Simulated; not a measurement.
# Ni2Sn8Eu2, r2SCAN: a self-consistent calculation at fixed positions

Program: an electronic-structure code (development build), plane waves with its own PAW datasets. The cell is a known structure type with other elements put in, at an estimated volume. It was generated, and needn't be a real material.

## Input

Lengths are in Å, energies in eV and positions fractional. Keys for the starting density, mixing and convergence are left out.

```yaml
crystal:
  lattice:
    - [4.498379, 0.0, 0.0]
    - [2.249189, -8.457586, 0.0]
    - [0.0, 0.0, -7.455391]
  atoms:
    - { symbol: Ni, position: [0.776, 0.448, 0.75] }
    - { symbol: Ni, position: [0.224, 0.552, 0.25] }
    - { symbol: Sn, position: [0.927, 0.146, 0.75] }
    - { symbol: Sn, position: [0.073, 0.854, 0.25] }
    - { symbol: Sn, position: [0.5, 0.0, 0.0] }
    - { symbol: Sn, position: [0.5, 0.0, 0.5] }
    - { symbol: Eu, position: [0.118, 0.764, 0.75] }
    - { symbol: Eu, position: [0.882, 0.236, 0.25] }
    - { symbol: Sn, position: [0.3154, 0.3692, 0.953] }
    - { symbol: Sn, position: [0.6846, 0.6308, 0.453] }
    - { symbol: Sn, position: [0.6846, 0.6308, 0.047] }
    - { symbol: Sn, position: [0.3154, 0.3692, 0.547] }
kpoints:
  mp_grid: { grid: [4, 2, 3], shift: [0.0, 0.0, 0.5] }
magnetization:
  spin_polarized: false
scf:
  occupations: { method: methfessel_paxton, width: 0.0418 }
hamiltonian:
  pseudopotentials: { kind: paw }
  xc: r2scan
basis:
  ecutwfc: 500
```

## Result

- Free energy: -77548.3824 eV per cell, -6462.3652 eV per atom (its zero depends on the PAW datasets)
- Energy extrapolated to zero smearing: -77548.3817 eV per cell
- Valence electrons: 182
- k-points at the start of the run: 14 (the crystal's symmetry wasn't imposed)
- Spin: not polarised

Electrons near each atom are the smooth valence density's integral over a sphere (radii in Å: Ni 1.38, Sn 1.40, Eu 1.40). The spheres may overlap, only waves up to 11 Å⁻¹ are summed, and the values aren't ionic charges.

| Atom | Electrons |
|---|---|
| Ni 1 | 17.64 |
| Ni 2 | 17.64 |
| Sn 3 | 12.28 |
| Sn 4 | 12.28 |
| Sn 5 | 12.23 |
| Sn 6 | 12.23 |
| Eu 7 | 14.71 |
| Eu 8 | 14.71 |
| Sn 9 | 12.29 |
| Sn 10 | 12.29 |
| Sn 11 | 12.29 |
| Sn 12 | 12.29 |

Long-wave Fourier components of the smooth valence density, as its integral over the cell times exp(-iG·r), in electrons:

| h k l | d, Å | Re | Im |
|---|---|---|---|
| 0 1 0 | 8.458 | -23.7 | 0.00 |
| 0 1 1 | 5.593 | 11.3 | 0.00 |
| 0 1 -1 | 5.593 | -11.3 | 0.00 |
| 1 0 0 | 4.347 | 4.47 | 0.00 |
| 1 1 0 | 4.347 | 4.47 | 0.00 |
| 0 2 0 | 4.229 | 13.0 | 0.00 |
| 1 0 1 | 3.756 | -12.5 | 0.00 |
| 1 0 -1 | 3.756 | 12.5 | 0.00 |
| 1 1 1 | 3.756 | 12.5 | 0.00 |
| 1 1 -1 | 3.756 | -12.5 | 0.00 |
| 0 0 2 | 3.728 | -20.7 | 0.00 |
| 0 2 1 | 3.678 | -14.7 | 0.00 |
| 0 2 -1 | 3.678 | 14.7 | 0.00 |
| 1 -1 0 | 3.516 | -6.98 | 0.00 |

This state isn't known to be the ground state.
